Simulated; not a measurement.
# Pt2Si2Au, PBE: a self-consistent calculation at fixed positions

Program: an electronic-structure code (development build), plane waves with its own PAW datasets. The cell is a known structure type with other elements put in, then strained and with its atoms displaced. It was generated, and needn't be a real material.

## Input

Lengths are in Å, energies in eV and positions fractional. Keys for the starting density, mixing and convergence are left out.

```yaml
crystal:
  lattice:
    - [-0.007663, 4.006616, -0.013068]
    - [3.952954, -0.007663, -0.013162]
    - [1.988498, 2.015216, -4.910007]
  atoms:
    - { symbol: Pt, position: [0.751463, 0.244975, 0.498349] }
    - { symbol: Pt, position: [0.239497, 0.750767, 0.500058] }
    - { symbol: Si, position: [0.362875, 0.381289, 0.25954] }
    - { symbol: Si, position: [0.635185, 0.61366, 0.759265] }
    - { symbol: Au, position: [0.983961, 0.001738, 0.006991] }
kpoints:
  mp_grid: { grid: [5, 5, 4], shift: [0.5, 0.0, 0.5] }
magnetization:
  spin_polarized: false
scf:
  occupations: { method: gaussian, width: 0.0315 }
  lower_state_search: "off"
hamiltonian:
  pseudopotentials: { kind: paw }
  xc: pbe
basis:
  ecutwfc: 420
```

## Result

- Free energy: -39467.5521 eV per cell, -7893.5104 eV per atom (its zero depends on the PAW datasets)
- Energy extrapolated to zero smearing: -39467.5511 eV per cell
- Valence electrons: 63
- k-points at the start of the run: 50
- Spin: not polarised

Electrons near each atom are the smooth valence density's integral over a sphere (radii in Å: Pt 1.40, Si 1.40, Au 1.40). The spheres may overlap, only waves up to 11 Å⁻¹ are summed, and the values aren't ionic charges.

| Atom | Electrons |
|---|---|
| Pt 1 | 17.47 |
| Pt 2 | 17.48 |
| Si 3 | 4.24 |
| Si 4 | 4.03 |
| Au 5 | 17.72 |

Long-wave Fourier components of the smooth valence density, as its integral over the cell times exp(-iG·r), in electrons:

| h k l | d, Å | Re | Im |
|---|---|---|---|
| 0 0 1 | 4.897 | -13.7 | -0.84 |
| 1 0 1 | 3.717 | 10.2 | 0.90 |
| 1 0 0 | 3.700 | 12.3 | 1.39 |
| 0 1 1 | 3.674 | 10.8 | -0.66 |
| 0 1 0 | 3.657 | 11.5 | -0.19 |
| 1 -1 0 | 2.819 | -7.68 | 0.91 |
| 1 1 1 | 2.808 | -7.60 | -0.53 |
| 1 0 2 | 2.539 | 11.2 | 0.07 |
| 0 1 2 | 2.525 | 11.1 | -1.04 |
| 1 0 -1 | 2.523 | 9.77 | 1.45 |
| 0 1 -1 | 2.509 | 10.3 | 0.36 |
| 0 0 2 | 2.448 | 25.9 | -0.54 |
| 1 1 2 | 2.446 | 26.8 | 0.93 |
| 1 -1 -1 | 2.443 | 26.5 | 1.65 |

This state isn't known to be the ground state.
